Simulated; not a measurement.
# RbBr, r2SCAN: a self-consistent calculation at fixed positions

Program: an electronic-structure code (development build), plane waves with its own PAW datasets. The cell matches entry 9009737 of the Crystallography Open Database, at 1.035 times its volume per atom.

## Input

Lengths are in Å, energies in eV and positions fractional. Keys for the starting density, mixing and convergence are left out.

```yaml
crystal:
  lattice:
    - [0.0, 3.47849855, 3.47849855]
    - [3.47849855, 0.0, 3.47849855]
    - [3.47849855, 3.47849855, 0.0]
  atoms:
    - { symbol: Rb, position: [0.0, 0.0, 0.0] }
    - { symbol: Br, position: [0.5, 0.5, 0.5] }
kpoints:
  mp_grid: { grid: [5, 5, 5], shift: [0.0, 0.0, 0.0] }
magnetization:
  spin_polarized: false
scf:
  occupations: { method: fermi_dirac }
  lower_state_search: "off"
hamiltonian:
  pseudopotentials: { kind: paw }
  xc: r2scan
basis:
  ecutwfc: 500
```

## Result

- Free energy: -6074.8324 eV per cell, -3037.4162 eV per atom (its zero depends on the PAW datasets)
- Energy extrapolated to zero smearing: -6074.8324 eV per cell
- Valence electrons: 16
- k-points at the start of the run: 10
- Spin: not polarised

Electrons near each atom are the smooth valence density's integral over a sphere (radii in Å: Rb 1.40, Br 1.40). The spheres may overlap, only waves up to 11 Å⁻¹ are summed, and the values aren't ionic charges.

| Atom | Electrons |
|---|---|
| Rb 1 | 7.45 |
| Br 2 | 6.11 |

Long-wave Fourier components of the smooth valence density, as its integral over the cell times exp(-iG·r), in electrons:

| h k l | d, Å | Re | Im |
|---|---|---|---|
| 0 0 1 | 4.017 | 1.18 | 0.00 |
| 0 1 0 | 4.017 | 1.18 | 0.00 |
| 1 0 0 | 4.017 | 1.18 | 0.00 |
| 1 1 1 | 4.017 | 1.18 | 0.00 |
| 0 1 1 | 3.478 | 8.67 | 0.00 |
| 1 0 1 | 3.478 | 8.67 | 0.00 |
| 1 1 0 | 3.478 | 8.67 | 0.00 |
| 0 1 -1 | 2.460 | 4.81 | 0.00 |
| 1 0 -1 | 2.460 | 4.81 | 0.00 |
| 1 1 2 | 2.460 | 4.81 | 0.00 |
| 1 2 1 | 2.460 | 4.81 | 0.00 |
| 1 -1 0 | 2.460 | 4.81 | 0.00 |
| 2 1 1 | 2.460 | 4.81 | 0.00 |
| 0 1 2 | 2.098 | 1.20 | 0.00 |

This state isn't known to be the ground state.
